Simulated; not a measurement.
# Li4O8W2, r2SCAN: a self-consistent calculation at fixed positions

Program: an electronic-structure code (development build), plane waves with its own PAW datasets. The cell is disordered. It was generated, and needn't be a real material.

## Input

Lengths are in Å, energies in eV and positions fractional. Keys for the starting density, mixing and convergence are left out.

```yaml
crystal:
  lattice:
    - [5.071205, 0.212436, -0.578103]
    - [-0.140171, 5.922166, 0.630421]
    - [0.055529, 0.203149, 5.125686]
  atoms:
    - { symbol: Li, position: [0.572526, 0.520835, 0.962408] }
    - { symbol: Li, position: [0.058182, 0.56014, 0.735729] }
    - { symbol: Li, position: [0.614144, 0.851323, 0.22428] }
    - { symbol: Li, position: [0.221719, 0.428953, 0.297776] }
    - { symbol: O, position: [0.226928, 0.762069, 0.084787] }
    - { symbol: O, position: [0.946827, 0.91934, 0.958342] }
    - { symbol: O, position: [0.660834, 0.597201, 0.563071] }
    - { symbol: O, position: [0.006627, 0.873626, 0.399013] }
    - { symbol: O, position: [0.070175, 0.236308, 0.97633] }
    - { symbol: O, position: [0.395153, 0.149417, 0.049426] }
    - { symbol: O, position: [0.717347, 0.13479, 0.950896] }
    - { symbol: O, position: [0.361121, 0.321003, 0.704133] }
    - { symbol: W, position: [0.750026, 0.24648, 0.4254] }
    - { symbol: W, position: [0.380004, 0.929729, 0.686929] }
kpoints:
  mp_grid: { grid: [4, 3, 4], shift: [0.0, 0.5, 0.5] }
magnetization:
  spin_polarized: false
scf:
  occupations: { method: fermi_dirac }
  lower_state_search: "off"
hamiltonian:
  pseudopotentials: { kind: paw }
  xc: r2scan
basis:
  ecutwfc: 500
```

## Result

- Free energy: -26138.8202 eV per cell, -1867.0586 eV per atom (its zero depends on the PAW datasets)
- Energy extrapolated to zero smearing: -26138.6817 eV per cell
- Valence electrons: 88
- k-points at the start of the run: 24
- Spin: not polarised

Electrons near each atom are the smooth valence density's integral over a sphere (radii in Å: Li 1.40, O 0.95, W 1.40). The spheres may overlap, only waves up to 11 Å⁻¹ are summed, and the values aren't ionic charges.

| Atom | Electrons |
|---|---|
| Li 1 | 2.94 |
| Li 2 | 3.00 |
| Li 3 | 3.29 |
| Li 4 | 2.93 |
| O 5 | 5.49 |
| O 6 | 5.39 |
| O 7 | 5.51 |
| O 8 | 5.43 |
| O 9 | 5.43 |
| O 10 | 5.46 |
| O 11 | 5.50 |
| O 12 | 5.50 |
| W 13 | 11.82 |
| W 14 | 11.77 |

Long-wave Fourier components of the smooth valence density, as its integral over the cell times exp(-iG·r), in electrons:

| h k l | d, Å | Re | Im |
|---|---|---|---|
| 0 1 0 | 5.893 | 14.6 | -8.02 |
| 1 0 0 | 5.081 | -4.67 | -0.80 |
| 0 0 1 | 5.049 | 2.36 | 6.78 |
| 0 1 1 | 4.145 | 7.95 | -1.33 |
| 1 1 0 | 3.889 | 8.74 | 1.09 |
| 1 -1 0 | 3.809 | -5.63 | -6.24 |
| 1 0 -1 | 3.781 | -1.99 | -1.77 |
| 0 1 -1 | 3.584 | 7.28 | -3.21 |
| 1 0 1 | 3.411 | 9.92 | -16.3 |
| 1 -1 -1 | 3.328 | 0.06 | 3.74 |
| 1 1 1 | 3.108 | 3.17 | -2.46 |
| 1 1 -1 | 3.055 | -7.18 | 12.4 |
| 0 2 0 | 2.947 | -8.19 | 5.53 |
| 1 -1 1 | 2.817 | 4.53 | 5.89 |

This state isn't known to be the ground state.
